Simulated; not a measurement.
# Nd4Sb4Pd4, BLYP: a self-consistent calculation at fixed positions

Program: an electronic-structure code (development build), plane waves with its own PAW datasets. The cell is a known structure type with other elements put in, at an estimated volume. It was generated, and needn't be a real material.

## Input

Lengths are in Å, energies in eV and positions fractional. Keys for the starting density, mixing and convergence are left out.

```yaml
crystal:
  lattice:
    - [2.266253, 3.925271, 0.0]
    - [-4.532516, 0.0, 0.0]
    - [0.0, 0.0, 16.306588]
  atoms:
    - { symbol: Nd, position: [0.0, 0.0, 0.0] }
    - { symbol: Nd, position: [0.0, 0.0, 0.5] }
    - { symbol: Sb, position: [0.66667, 0.33334, 0.10958] }
    - { symbol: Sb, position: [0.33333, 0.66666, 0.60958] }
    - { symbol: Sb, position: [0.66667, 0.33334, 0.39042] }
    - { symbol: Sb, position: [0.33333, 0.66666, 0.89042] }
    - { symbol: Pd, position: [0.66667, 0.33334, 0.65955] }
    - { symbol: Pd, position: [0.33333, 0.66666, 0.15955] }
    - { symbol: Pd, position: [0.66667, 0.33334, 0.84045] }
    - { symbol: Pd, position: [0.33333, 0.66666, 0.34045] }
    - { symbol: Nd, position: [0.0, 0.0, 0.25] }
    - { symbol: Nd, position: [0.0, 0.0, 0.75] }
kpoints:
  mp_grid: { grid: [5, 5, 2], shift: [0.0, 0.0, 0.0] }
magnetization:
  spin_polarized: false
scf:
  occupations: { method: fermi_dirac }
  lower_state_search: "off"
hamiltonian:
  pseudopotentials: { kind: paw }
  xc: blyp
basis:
  ecutwfc: 420
```

## Result

- Free energy: -83364.1677 eV per cell, -6947.0140 eV per atom (its zero depends on the PAW datasets)
- Energy extrapolated to zero smearing: -83363.0831 eV per cell
- Valence electrons: 188
- k-points at the start of the run: 10
- Spin: not polarised

Electrons near each atom are the smooth valence density's integral over a sphere (radii in Å: Nd 1.40, Sb 1.40, Pd 1.40). The spheres may overlap, only waves up to 11 Å⁻¹ are summed, and the values aren't ionic charges.

| Atom | Electrons |
|---|---|
| Nd 1 | 11.55 |
| Nd 2 | 11.55 |
| Sb 3 | 13.32 |
| Sb 4 | 13.32 |
| Sb 5 | 13.32 |
| Sb 6 | 13.32 |
| Pd 7 | 17.39 |
| Pd 8 | 17.39 |
| Pd 9 | 17.39 |
| Pd 10 | 17.39 |
| Nd 11 | 11.55 |
| Nd 12 | 11.55 |

Long-wave Fourier components of the smooth valence density, as its integral over the cell times exp(-iG·r), in electrons:

| h k l | d, Å | Re | Im |
|---|---|---|---|
| 0 0 2 | 8.153 | -17.8 | 0.00 |
| 0 0 4 | 4.077 | -41.5 | 0.00 |
| 0 1 0 | 3.925 | -14.9 | 0.00 |
| 1 -1 0 | 3.925 | -14.9 | 0.00 |
| 1 0 0 | 3.925 | -14.9 | 0.00 |
| 0 1 1 | 3.816 | 16.6 | 0.00 |
| 0 1 -1 | 3.816 | -16.6 | 0.00 |
| 1 -1 1 | 3.816 | 16.6 | 0.00 |
| 1 -1 -1 | 3.816 | -16.6 | 0.00 |
| 1 0 1 | 3.816 | -16.6 | 0.00 |
| 1 0 -1 | 3.816 | 16.6 | 0.00 |
| 0 1 2 | 3.537 | 7.06 | 0.00 |
| 0 1 -2 | 3.537 | 7.06 | 0.00 |
| 1 0 2 | 3.537 | 7.06 | 0.00 |

This state isn't known to be the ground state.
